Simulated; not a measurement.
# F6YCs2Na, a composed functional: a self-consistent calculation at fixed positions

Program: an electronic-structure code (development build), plane waves with its own PAW datasets. The cell is strained, with displaced atoms. It was generated, and needn't be a real material.

## Input

Lengths are in Å, energies in eV and positions fractional. Keys for the starting density, mixing and convergence are left out.

```yaml
crystal:
  lattice:
    - [-0.060602, 4.55145, 4.593926]
    - [4.565323, -0.044664, 4.577988]
    - [4.56717, 4.537359, -0.046512]
  atoms:
    - { symbol: F, position: [0.753051, 0.226771, 0.250203] }
    - { symbol: F, position: [0.257763, 0.731369, 0.231114] }
    - { symbol: F, position: [0.279209, 0.736885, 0.712013] }
    - { symbol: F, position: [0.74258, 0.201071, 0.796657] }
    - { symbol: F, position: [0.290353, 0.245354, 0.744126] }
    - { symbol: F, position: [0.755285, 0.7331, 0.265974] }
    - { symbol: "Y", position: [0.972465, 0.026183, 0.979833] }
    - { symbol: Cs, position: [0.291726, 0.222099, 0.27718] }
    - { symbol: Cs, position: [0.708687, 0.76307, 0.751409] }
    - { symbol: Na, position: [0.513129, 0.461346, 0.547251] }
kpoints:
  mp_grid: { grid: [2, 2, 2], shift: [0, 0, 0] }
magnetization:
  spin_polarized: false
scf:
  occupations: { method: gaussian, width: 0.2337 }
hamiltonian:
  pseudopotentials: { kind: paw }
  xc: { preset: r2scan0, exx: 0.242 }
basis:
  ecutwfc: 500
```

## Result

The hybrid ran on the mesh above. Its free energy and density were then corrected to a 4×4×4 mesh, by adding the change that an r2SCAN run showed between the two meshes.

- Free energy: -21592.5808 eV per cell, -2159.2581 eV per atom (its zero depends on the PAW datasets)
- Valence electrons: 80
- k-points at the start of the run: 8
- Spin: not polarised

Electrons near each atom are the smooth valence density's integral over a sphere (radii in Å: F 0.96, Y 1.40, Cs 1.40, Na 1.40). The spheres may overlap, only waves up to 11 Å⁻¹ are summed, and the values aren't ionic charges.

| Atom | Electrons |
|---|---|
| F 1 | 6.76 |
| F 2 | 6.72 |
| F 3 | 6.74 |
| F 4 | 6.85 |
| F 5 | 6.75 |
| F 6 | 6.73 |
| Y 7 | 8.95 |
| Cs 8 | 6.69 |
| Cs 9 | 6.69 |
| Na 10 | 8.62 |

Long-wave Fourier components of the smooth valence density, as its integral over the cell times exp(-iG·r), in electrons:

| h k l | d, Å | Re | Im |
|---|---|---|---|
| 1 0 0 | 5.335 | -6.36 | 2.14 |
| 0 0 1 | 5.314 | -0.43 | 2.87 |
| 0 1 0 | 5.311 | 2.86 | -2.61 |
| 1 1 1 | 5.242 | 2.25 | 2.13 |
| 1 1 0 | 4.609 | 16.8 | 4.66 |
| 0 1 1 | 4.596 | 17.4 | -1.17 |
| 1 0 1 | 4.566 | 17.1 | -0.67 |
| 1 0 -1 | 3.277 | 7.97 | 7.15 |
| 1 -1 0 | 3.260 | 6.98 | 1.88 |
| 0 1 -1 | 3.255 | 7.47 | -1.63 |
| 2 1 1 | 3.233 | 7.20 | 1.71 |
| 1 2 1 | 3.232 | 7.51 | 2.04 |
| 1 1 2 | 3.219 | 7.34 | -7.22 |
| 1 -1 -1 | 2.789 | -1.68 | 1.15 |

This state isn't known to be the ground state.
